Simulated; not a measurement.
# PaNa3F8, PBE: a self-consistent calculation at fixed positions

Program: an electronic-structure code (development build), plane waves with its own PAW datasets. The cell is strained, with displaced atoms. It was generated, and needn't be a real material.

## Input

Lengths are in Å, energies in eV and positions fractional. Keys for the starting density, mixing and convergence are left out.

```yaml
crystal:
  lattice:
    - [-0.036919, 5.624809, 0.008975]
    - [5.509978, -0.036919, -0.01628]
    - [2.752758, 2.784999, -5.577637]
  atoms:
    - { symbol: Pa, position: [0.002837, 0.995006, 0.984536] }
    - { symbol: Na, position: [0.226404, 0.747784, 0.49838] }
    - { symbol: Na, position: [0.714544, 0.254153, 0.544776] }
    - { symbol: Na, position: [0.517722, 0.519275, 0.995429] }
    - { symbol: F, position: [0.368058, 0.318152, 0.753119] }
    - { symbol: F, position: [0.346929, 0.86323, 0.762421] }
    - { symbol: F, position: [0.876619, 0.90323, 0.766517] }
    - { symbol: F, position: [0.906382, 0.334724, 0.788469] }
    - { symbol: F, position: [0.66849, 0.126004, 0.238147] }
    - { symbol: F, position: [0.682446, 0.697142, 0.202555] }
    - { symbol: F, position: [0.131142, 0.666996, 0.191278] }
    - { symbol: F, position: [0.121731, 0.125659, 0.223735] }
kpoints:
  mp_grid: { grid: [4, 4, 3], shift: [0.5, 0.0, 0.0] }
magnetization:
  spin_polarized: false
scf:
  occupations: { method: fermi_dirac }
  lower_state_search: "off"
hamiltonian:
  pseudopotentials: { kind: paw }
  xc: pbe
basis:
  ecutwfc: 420
```

## Result

- Free energy: -24590.6759 eV per cell, -2049.2230 eV per atom (its zero depends on the PAW datasets)
- Energy extrapolated to zero smearing: -24590.6759 eV per cell
- Valence electrons: 96
- k-points at the start of the run: 24
- Spin: not polarised

Electrons near each atom are the smooth valence density's integral over a sphere (radii in Å: Pa 1.40, Na 1.40, F 0.96). The spheres may overlap, only waves up to 11 Å⁻¹ are summed, and the values aren't ionic charges.

| Atom | Electrons |
|---|---|
| Pa 1 | 10.10 |
| Na 2 | 8.22 |
| Na 3 | 8.39 |
| Na 4 | 8.24 |
| F 5 | 6.74 |
| F 6 | 6.72 |
| F 7 | 6.77 |
| F 8 | 6.79 |
| F 9 | 6.70 |
| F 10 | 6.80 |
| F 11 | 6.74 |
| F 12 | 6.69 |

Long-wave Fourier components of the smooth valence density, as its integral over the cell times exp(-iG·r), in electrons:

| h k l | d, Å | Re | Im |
|---|---|---|---|
| 0 0 1 | 5.574 | 10.2 | 3.73 |
| 1 0 0 | 5.028 | 5.30 | 0.85 |
| 1 0 1 | 5.015 | 6.32 | 0.37 |
| 0 1 1 | 4.951 | 6.96 | 3.01 |
| 0 1 0 | 4.928 | 7.86 | 0.74 |
| 1 -1 0 | 3.962 | 0.31 | -0.90 |
| 1 1 1 | 3.910 | 0.65 | -0.90 |
| 1 -1 -1 | 3.239 | 24.1 | 3.81 |
| 1 -1 1 | 3.220 | 24.9 | 1.76 |
| 1 1 2 | 3.204 | 27.6 | -0.96 |
| 1 1 0 | 3.198 | 25.1 | 1.94 |
| 1 0 -1 | 3.105 | -0.98 | 2.74 |
| 1 0 2 | 3.096 | -3.44 | 0.94 |
| 0 1 2 | 3.089 | -7.86 | 5.65 |

This state isn't known to be the ground state.
